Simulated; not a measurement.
# P2Pt12O8Sc4Si4, r2SCAN: a self-consistent calculation at fixed positions

Program: an electronic-structure code (development build), plane waves with its own PAW datasets. The cell is a stack of two films. It was generated, and needn't be a real material.

## Input

Lengths are in Å, energies in eV and positions fractional. Keys for the starting density, mixing and convergence are left out.

```yaml
crystal:
  lattice:
    - [8.307949, -0.039316, 0.011587]
    - [0.028295, -6.013448, -0.015796]
    - [0.011981, 0.022696, 8.624884]
  atoms:
    - { symbol: P, position: [0.688274, 0.197633, 0.364006] }
    - { symbol: P, position: [0.180378, 0.701797, 0.370165] }
    - { symbol: Pt, position: [0.810287, 0.689969, 0.269367] }
    - { symbol: Pt, position: [0.443639, 0.948049, 0.166341] }
    - { symbol: Pt, position: [0.048626, 0.69316, 0.05853] }
    - { symbol: Pt, position: [0.420253, 0.437147, 0.154979] }
    - { symbol: Pt, position: [0.056738, 0.208683, 0.281695] }
    - { symbol: Pt, position: [0.802739, 0.191474, 0.046573] }
    - { symbol: O, position: [0.029604, 0.530294, 0.37035] }
    - { symbol: O, position: [0.832046, 0.036184, 0.377475] }
    - { symbol: O, position: [0.182721, 0.850173, 0.238511] }
    - { symbol: O, position: [0.18711, 0.342152, 0.077494] }
    - { symbol: O, position: [0.34574, 0.529846, 0.379257] }
    - { symbol: O, position: [0.541886, 0.040429, 0.375659] }
    - { symbol: O, position: [0.688984, 0.85599, 0.082783] }
    - { symbol: O, position: [0.688459, 0.345606, 0.250151] }
    - { symbol: Sc, position: [0.054838, 0.31273, 0.799148] }
    - { symbol: Sc, position: [0.720152, 0.525214, 0.805278] }
    - { symbol: Sc, position: [0.209078, 0.807517, 0.813221] }
    - { symbol: Sc, position: [0.548025, 0.023616, 0.809618] }
    - { symbol: Pt, position: [0.295708, 0.116904, 0.550366] }
    - { symbol: Pt, position: [0.464663, 0.728365, 0.564695] }
    - { symbol: Pt, position: [0.970855, 0.598275, 0.558799] }
    - { symbol: Pt, position: [0.790924, 0.230853, 0.563868] }
    - { symbol: Pt, position: [0.872494, 0.909883, 0.806015] }
    - { symbol: Pt, position: [0.375823, 0.425503, 0.823917] }
    - { symbol: Si, position: [0.024409, 0.994477, 0.553061] }
    - { symbol: Si, position: [0.724795, 0.84103, 0.559836] }
    - { symbol: Si, position: [0.227888, 0.5022, 0.56091] }
    - { symbol: Si, position: [0.527922, 0.339178, 0.561303] }
kpoints:
  mp_grid: { grid: [2, 3, 2], shift: [0.0, 0.5, 0.5] }
magnetization:
  spin_polarized: false
scf:
  occupations: { method: fermi_dirac, width: 0.0183 }
  lower_state_search: "off"
hamiltonian:
  pseudopotentials: { kind: paw }
  xc: r2scan
basis:
  ecutwfc: 500
```

## Result

- Free energy: -167605.2268 eV per cell, -5586.8409 eV per atom (its zero depends on the PAW datasets)
- Energy extrapolated to zero smearing: -167605.2181 eV per cell
- Valence electrons: 334
- k-points at the start of the run: 6
- Spin: not polarised

Electrons near each atom are the smooth valence density's integral over a sphere (radii in Å: P 1.39, Pt 1.40, O 0.95, Sc 1.40, Si 1.40). The spheres may overlap, only waves up to 11 Å⁻¹ are summed, and the values aren't ionic charges.

| Atom | Electrons |
|---|---|
| P 1 | 11.08 |
| P 2 | 8.34 |
| Pt 3 | 16.93 |
| Pt 4 | 16.80 |
| Pt 5 | 16.92 |
| Pt 6 | 16.78 |
| Pt 7 | 16.91 |
| Pt 8 | 16.87 |
| O 9 | 6.14 |
| O 10 | 6.04 |
| O 11 | 6.00 |
| O 12 | 5.47 |
| O 13 | 5.87 |
| O 14 | 5.94 |
| O 15 | 5.49 |
| O 16 | 6.18 |
| Sc 17 | 9.52 |
| Sc 18 | 9.52 |
| Sc 19 | 9.58 |
| Sc 20 | 9.48 |
| Pt 21 | 17.28 |
| Pt 22 | 17.40 |
| Pt 23 | 18.11 |
| Pt 24 | 18.12 |
| Pt 25 | 17.16 |
| Pt 26 | 17.04 |
| Si 27 | 3.93 |
| Si 28 | 4.00 |
| Si 29 | 4.86 |
| Si 30 | 4.12 |

Long-wave Fourier components of the smooth valence density, as its integral over the cell times exp(-iG·r), in electrons:

| h k l | d, Å | Re | Im |
|---|---|---|---|
| 0 0 1 | 8.625 | -15.0 | -14.2 |
| 1 0 0 | 8.308 | 12.9 | 7.06 |
| 0 1 0 | 6.013 | -3.11 | -2.27 |
| 1 0 1 | 5.992 | -0.39 | -1.80 |
| 1 0 -1 | 5.975 | -0.66 | 3.39 |
| 0 1 -1 | 4.945 | 1.68 | 3.16 |
| 0 1 1 | 4.920 | -2.37 | 1.28 |
| 1 1 0 | 4.893 | -3.51 | 23.6 |
| 1 -1 0 | 4.849 | -13.0 | 12.5 |
| 0 0 2 | 4.312 | -17.4 | -19.3 |
| 1 1 -1 | 4.261 | 17.1 | 18.6 |
| 1 1 1 | 4.251 | 3.98 | 36.0 |
| 1 -1 1 | 4.238 | 9.39 | 11.1 |
| 1 -1 -1 | 4.216 | 12.9 | -5.09 |

This state isn't known to be the ground state.
